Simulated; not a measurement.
# Se2Tm2F2, PBE +U: a self-consistent calculation at fixed positions

Program: an electronic-structure code (development build), plane waves with its own PAW datasets. The cell is a known structure type with other elements put in, at an estimated volume. It was generated, and needn't be a real material.

## Input

Lengths are in Å, energies in eV and positions fractional. Keys for the starting density, mixing and convergence are left out.

```yaml
crystal:
  lattice:
    - [4.10086816, 0.0, 0.0]
    - [-2.05043408, 3.55146204, 0.0]
    - [-2.05043408, 1.18382068, 8.47048081]
  atoms:
    - { symbol: Se, position: [0.3911, 0.6089, 0.1733], spin: 0.0 }
    - { symbol: Se, position: [0.6089, 0.3911, 0.8267], spin: 0.0 }
    - { symbol: Tm, position: [0.5, 0.5, 0.5], spin: 2.0 }
    - { symbol: F, position: [0.1673, 0.8327, 0.5019], spin: 0.0 }
    - { symbol: F, position: [0.8327, 0.1673, 0.4981], spin: 0.0 }
    - { symbol: Tm, position: [0.0, 0.0, 0.0], spin: -2.0 }
kpoints:
  mp_grid: { grid: [5, 5, 2], shift: [0.5, 0.5, 0.0] }
magnetization:
  spin_polarized: true
scf:
  occupations: { method: fermi_dirac }
hamiltonian:
  pseudopotentials: { kind: paw }
  xc: pbe
  hubbard:
    projectors: all-electron-ortho-atomic
    sites:
      - { species: Tm, l: f, u_eff: 6.42 }
      - { species: Se, l: p, u_eff: 0.0 }
    v: [{ species: [Tm, Se], l: [f, p], v: 1.11, r_cut: 3.321 }]
basis:
  ecutwfc: 420
```

## Result

- Free energy: -38386.6559 eV per cell, -6397.7760 eV per atom (its zero depends on the PAW datasets)
- Energy extrapolated to zero smearing: -38386.6545 eV per cell
- Valence electrons: 92
- k-points at the start of the run: 26 (the crystal's symmetry wasn't imposed)
- Spin: collinear
- Total spin moment of the cell: about 0.0 μB

Electrons near each atom are the smooth valence density's integral over a sphere (radii in Å: Se 1.40, Tm 1.40, F 0.96). The spheres may overlap, only waves up to 11 Å⁻¹ are summed, and the values aren't ionic charges. The spin moments are the program's own, from other spheres that don't overlap.

| Atom | Electrons | Spin moment, μB |
|---|---|---|
| Se 1 | 15.20 | -0.01 |
| Se 2 | 15.20 | -0.01 |
| Tm 3 | 20.60 | 1.93 |
| F 4 | 6.72 | 0.00 |
| F 5 | 6.72 | 0.00 |
| Tm 6 | 20.73 | -1.90 |

Long-wave Fourier components of the smooth valence density, as its integral over the cell times exp(-iG·r), in electrons:

| h k l | d, Å | Re | Im |
|---|---|---|---|
| 0 0 1 | 8.470 | 0.48 | 0.00 |
| 0 0 2 | 4.235 | 34.1 | 0.00 |
| 0 1 0 | 3.517 | -12.7 | 0.00 |
| 1 0 0 | 3.517 | -12.7 | 0.00 |
| 1 -1 -1 | 3.517 | -12.7 | 0.00 |
| 0 1 1 | 3.420 | 32.1 | 0.00 |
| 1 0 -1 | 3.420 | 32.1 | 0.00 |
| 1 -1 0 | 3.420 | 32.1 | 0.00 |
| 0 1 -1 | 3.100 | 5.71 | 0.00 |
| 1 0 1 | 3.100 | 5.71 | 0.00 |
| 1 -1 -2 | 3.100 | 5.71 | 0.00 |
| 0 1 2 | 2.911 | 26.3 | 0.00 |
| 1 0 -2 | 2.911 | 26.3 | 0.00 |
| 1 -1 1 | 2.911 | 26.3 | 0.00 |

This state isn't known to be the ground state. An open f shell has many self-consistent states, and a run often ends in a higher one.
